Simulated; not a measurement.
# Bi4Fe4O12, PBE +U: a self-consistent calculation at fixed positions

Program: an electronic-structure code (development build), plane waves with its own PAW datasets. The cell matches entry 2102917 of the Crystallography Open Database, at 1.046 times its volume per atom.

## Input

Lengths are in Å, energies in eV and positions fractional. Keys for the starting density, mixing and convergence are left out.

```yaml
crystal:
  lattice:
    - [2.84852683, 1.64459762, 4.72804811]
    - [-5.69705365, 3.28919525, 9.45609622]
    - [0.0, -3.2891851, 4.72804811]
  atoms:
    - { symbol: Bi, position: [0.0, 0.0, 0.0], spin: 0.0 }
    - { symbol: Bi, position: [0.0, 0.5, 0.0], spin: 0.0 }
    - { symbol: Bi, position: [0.5, 0.25, 0.5], spin: 0.0 }
    - { symbol: Bi, position: [0.5, 0.75, 0.5], spin: 0.0 }
    - { symbol: Fe, position: [0.22236, 0.11118, 0.22236], spin: 4.0 }
    - { symbol: Fe, position: [0.22236, 0.61118, 0.22236], spin: 4.0 }
    - { symbol: Fe, position: [0.72236, 0.36118, 0.72236], spin: -4.0 }
    - { symbol: Fe, position: [0.72236, 0.86118, 0.72236], spin: -4.0 }
    - { symbol: O, position: [0.40324, 0.26112, 0.93754], spin: 0.0 }
    - { symbol: O, position: [0.40324, 0.76112, 0.93754], spin: 0.0 }
    - { symbol: O, position: [0.93754, 0.20162, 0.52224], spin: 0.0 }
    - { symbol: O, position: [0.93754, 0.70162, 0.52224], spin: 0.0 }
    - { symbol: O, position: [0.52224, 0.46877, 0.40324], spin: 0.0 }
    - { symbol: O, position: [0.52224, 0.96877, 0.40324], spin: 0.0 }
    - { symbol: O, position: [0.43754, 0.01112, 0.90324], spin: 0.0 }
    - { symbol: O, position: [0.43754, 0.51112, 0.90324], spin: 0.0 }
    - { symbol: O, position: [0.02224, 0.45162, 0.43754], spin: 0.0 }
    - { symbol: O, position: [0.02224, 0.95162, 0.43754], spin: 0.0 }
    - { symbol: O, position: [0.90324, 0.21877, 0.02224], spin: 0.0 }
    - { symbol: O, position: [0.90324, 0.71877, 0.02224], spin: 0.0 }
kpoints:
  mp_grid: { grid: [4, 2, 4], shift: [0.5, 0.5, 0.5] }
magnetization:
  spin_polarized: true
scf:
  occupations: { method: gaussian, width: 0.0131 }
hamiltonian:
  pseudopotentials: { kind: paw }
  xc: pbe
  hubbard:
    projectors: all-electron-ortho-atomic
    sites:
      - { species: Fe, l: d, u_eff: 5.56 }
      - { species: O, l: p, u_eff: 4.6 }
basis:
  ecutwfc: 420
```

## Result

- Free energy: -74282.6378 eV per cell, -3714.1319 eV per atom (its zero depends on the PAW datasets)
- Energy extrapolated to zero smearing: -74282.6378 eV per cell
- Valence electrons: 196
- k-points at the start of the run: 16
- Spin: collinear
- Total spin moment of the cell: about 0.0 μB

Electrons near each atom are the smooth valence density's integral over a sphere (radii in Å: Bi 1.40, Fe 1.40, O 0.95). The spheres may overlap, only waves up to 11 Å⁻¹ are summed, and the values aren't ionic charges. The spin moments are the program's own, from other spheres that don't overlap.

| Atom | Electrons | Spin moment, μB |
|---|---|---|
| Bi 1 | 12.46 | 0.00 |
| Bi 2 | 12.46 | 0.00 |
| Bi 3 | 12.46 | 0.00 |
| Bi 4 | 12.46 | 0.00 |
| Fe 5 | 15.44 | 4.04 |
| Fe 6 | 15.44 | 4.04 |
| Fe 7 | 15.44 | -4.04 |
| Fe 8 | 15.44 | -4.04 |
| O 9 | 5.72 | 0.04 |
| O 10 | 5.72 | 0.04 |
| O 11 | 5.72 | 0.04 |
| O 12 | 5.72 | 0.04 |
| O 13 | 5.72 | 0.04 |
| O 14 | 5.72 | 0.04 |
| O 15 | 5.72 | -0.04 |
| O 16 | 5.72 | -0.04 |
| O 17 | 5.72 | -0.04 |
| O 18 | 5.72 | -0.04 |
| O 19 | 5.72 | -0.04 |
| O 20 | 5.72 | -0.04 |

Long-wave Fourier components of the smooth valence density, as its integral over the cell times exp(-iG·r), in electrons:

| h k l | d, Å | Re | Im |
|---|---|---|---|
| 1 0 1 | 4.050 | -20.6 | -30.6 |
| 0 2 1 | 4.050 | -20.6 | -30.6 |
| 1 2 0 | 4.050 | -20.6 | -30.6 |
| 2 2 1 | 2.880 | 53.5 | 15.4 |
| 1 4 1 | 2.880 | 53.5 | 15.4 |
| 1 2 2 | 2.880 | 53.5 | 15.4 |
| 1 -2 0 | 2.849 | 53.0 | 0.00 |
| 0 2 -1 | 2.849 | 53.0 | 0.00 |
| 1 0 -1 | 2.849 | 53.0 | 0.00 |
| 2 0 1 | 2.440 | -16.6 | 14.1 |
| 0 4 1 | 2.440 | 16.6 | -14.1 |
| 1 4 0 | 2.440 | -16.6 | 14.1 |
| 2 2 0 | 2.440 | 16.6 | -14.1 |
| 1 0 2 | 2.440 | 16.6 | -14.1 |

This state isn't known to be the ground state.
